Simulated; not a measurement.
# Dy4N4, PBE: a self-consistent calculation at fixed positions

Program: an electronic-structure code (development build), plane waves with its own PAW datasets. The cell is disordered. It was generated, and needn't be a real material.

## Input

Lengths are in Å, energies in eV and positions fractional. Keys for the starting density, mixing and convergence are left out.

```yaml
crystal:
  lattice:
    - [4.657128, 0.401389, 0.012025]
    - [0.530195, 5.6004, -0.183374]
    - [-0.353053, -0.457181, 4.919365]
  atoms:
    - { symbol: Dy, position: [0.91756, 0.315902, 0.835057] }
    - { symbol: Dy, position: [0.090304, 0.781128, 0.749968] }
    - { symbol: Dy, position: [0.583311, 0.571162, 0.381961] }
    - { symbol: Dy, position: [0.268041, 0.077438, 0.297285] }
    - { symbol: "N", position: [0.108278, 0.493039, 0.253154] }
    - { symbol: "N", position: [0.598011, 0.682311, 0.945427] }
    - { symbol: "N", position: [0.710172, 0.169147, 0.179074] }
    - { symbol: "N", position: [0.615657, 0.019096, 0.663619] }
kpoints:
  mp_grid: { grid: [4, 4, 4], shift: [0.5, 0.5, 0.5] }
magnetization:
  spin_polarized: false
scf:
  occupations: { method: fermi_dirac }
  lower_state_search: "off"
hamiltonian:
  pseudopotentials: { kind: paw }
  xc: pbe
basis:
  ecutwfc: 420
```

## Result

- Free energy: -43945.0229 eV per cell, -5493.1279 eV per atom (its zero depends on the PAW datasets)
- Energy extrapolated to zero smearing: -43943.8230 eV per cell
- Valence electrons: 100
- k-points at the start of the run: 32
- Spin: not polarised

Electrons near each atom are the smooth valence density's integral over a sphere (radii in Å: Dy 1.40, N 1.02). The spheres may overlap, only waves up to 11 Å⁻¹ are summed, and the values aren't ionic charges.

| Atom | Electrons |
|---|---|
| Dy 1 | 18.23 |
| Dy 2 | 18.06 |
| Dy 3 | 18.14 |
| Dy 4 | 18.13 |
| N 5 | 4.69 |
| N 6 | 4.63 |
| N 7 | 4.62 |
| N 8 | 4.56 |

Long-wave Fourier components of the smooth valence density, as its integral over the cell times exp(-iG·r), in electrons:

| h k l | d, Å | Re | Im |
|---|---|---|---|
| 0 1 0 | 5.498 | -3.57 | -0.08 |
| 0 0 1 | 4.903 | -4.75 | 0.51 |
| 1 0 0 | 4.592 | 7.14 | -1.58 |
| 0 1 -1 | 3.898 | 9.63 | -6.89 |
| 1 1 0 | 3.865 | 7.97 | -24.1 |
| 0 1 1 | 3.460 | -8.66 | -7.49 |
| 1 0 -1 | 3.446 | 22.5 | -21.2 |
| 1 0 1 | 3.264 | 4.45 | 30.0 |
| 1 -1 0 | 3.260 | -3.51 | -10.6 |
| 1 1 -1 | 3.247 | 12.0 | -10.1 |
| 1 1 1 | 2.860 | -12.6 | 10.8 |
| 1 -1 1 | 2.756 | -17.6 | -12.4 |
| 0 2 0 | 2.749 | -2.40 | -11.4 |
| 1 -1 -1 | 2.675 | -6.62 | 28.6 |

This state isn't known to be the ground state.
